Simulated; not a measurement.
# In8Ni2La2, r2SCAN: a self-consistent calculation at fixed positions

Program: an electronic-structure code (development build), plane waves with its own PAW datasets. The cell is disordered. It was generated, and needn't be a real material.

## Input

Lengths are in Å, energies in eV and positions fractional. Keys for the starting density, mixing and convergence are left out.

```yaml
crystal:
  lattice:
    - [7.056427, -0.850646, -0.068685]
    - [0.211662, 5.951889, 0.822469]
    - [-0.099237, 0.141969, 6.944876]
  atoms:
    - { symbol: In, position: [0.030674, 0.265337, 0.32551] }
    - { symbol: In, position: [0.597919, 0.587671, 0.345733] }
    - { symbol: Ni, position: [0.615443, 0.310027, 0.736455] }
    - { symbol: Ni, position: [0.283296, 0.481071, 0.543441] }
    - { symbol: In, position: [0.559729, 0.945704, 0.028724] }
    - { symbol: In, position: [0.920799, 0.855693, 0.961135] }
    - { symbol: In, position: [0.22027, 0.918193, 0.209389] }
    - { symbol: In, position: [0.960401, 0.679761, 0.472946] }
    - { symbol: La, position: [0.321777, 0.456594, 0.992509] }
    - { symbol: La, position: [0.297472, 0.96337, 0.650924] }
    - { symbol: In, position: [0.70956, 0.012507, 0.47633] }
    - { symbol: In, position: [0.979382, 0.274054, 0.725612] }
kpoints:
  mp_grid: { grid: [3, 3, 3], shift: [0.5, 0.0, 0.0] }
magnetization:
  spin_polarized: false
scf:
  occupations: { method: fermi_dirac }
  lower_state_search: "off"
hamiltonian:
  pseudopotentials: { kind: paw }
  xc: r2scan
basis:
  ecutwfc: 500
```

## Result

- Free energy: -69113.6885 eV per cell, -5759.4740 eV per atom (its zero depends on the PAW datasets)
- Energy extrapolated to zero smearing: -69113.5669 eV per cell
- Valence electrons: 162
- k-points at the start of the run: 14
- Spin: not polarised

Electrons near each atom are the smooth valence density's integral over a sphere (radii in Å: In 1.40, Ni 1.38, La 1.40). The spheres may overlap, only waves up to 11 Å⁻¹ are summed, and the values aren't ionic charges.

| Atom | Electrons |
|---|---|
| In 1 | 11.66 |
| In 2 | 11.57 |
| Ni 3 | 17.37 |
| Ni 4 | 17.56 |
| In 5 | 11.63 |
| In 6 | 11.52 |
| In 7 | 11.68 |
| In 8 | 11.70 |
| La 9 | 8.23 |
| La 10 | 8.31 |
| In 11 | 11.56 |
| In 12 | 11.71 |

Long-wave Fourier components of the smooth valence density, as its integral over the cell times exp(-iG·r), in electrons:

| h k l | d, Å | Re | Im |
|---|---|---|---|
| 1 0 0 | 7.082 | 0.45 | -3.43 |
| 0 0 1 | 6.861 | -25.0 | 6.66 |
| 0 1 0 | 5.918 | -1.57 | -7.08 |
| 1 0 -1 | 4.960 | 0.55 | 8.77 |
| 1 0 1 | 4.895 | -13.6 | -3.18 |
| 0 1 1 | 4.870 | 47.4 | -0.38 |
| 1 -1 0 | 4.736 | 2.22 | 11.2 |
| 1 1 0 | 4.369 | 7.13 | 14.1 |
| 0 1 -1 | 4.173 | -1.10 | 15.3 |
| 1 -1 -1 | 4.165 | -5.04 | 0.32 |
| 1 1 1 | 3.876 | -19.4 | 5.48 |
| 1 -1 1 | 3.676 | 7.14 | -19.8 |
| 2 0 0 | 3.541 | 3.22 | -12.8 |
| 1 1 -1 | 3.520 | 17.2 | -15.2 |

This state isn't known to be the ground state.
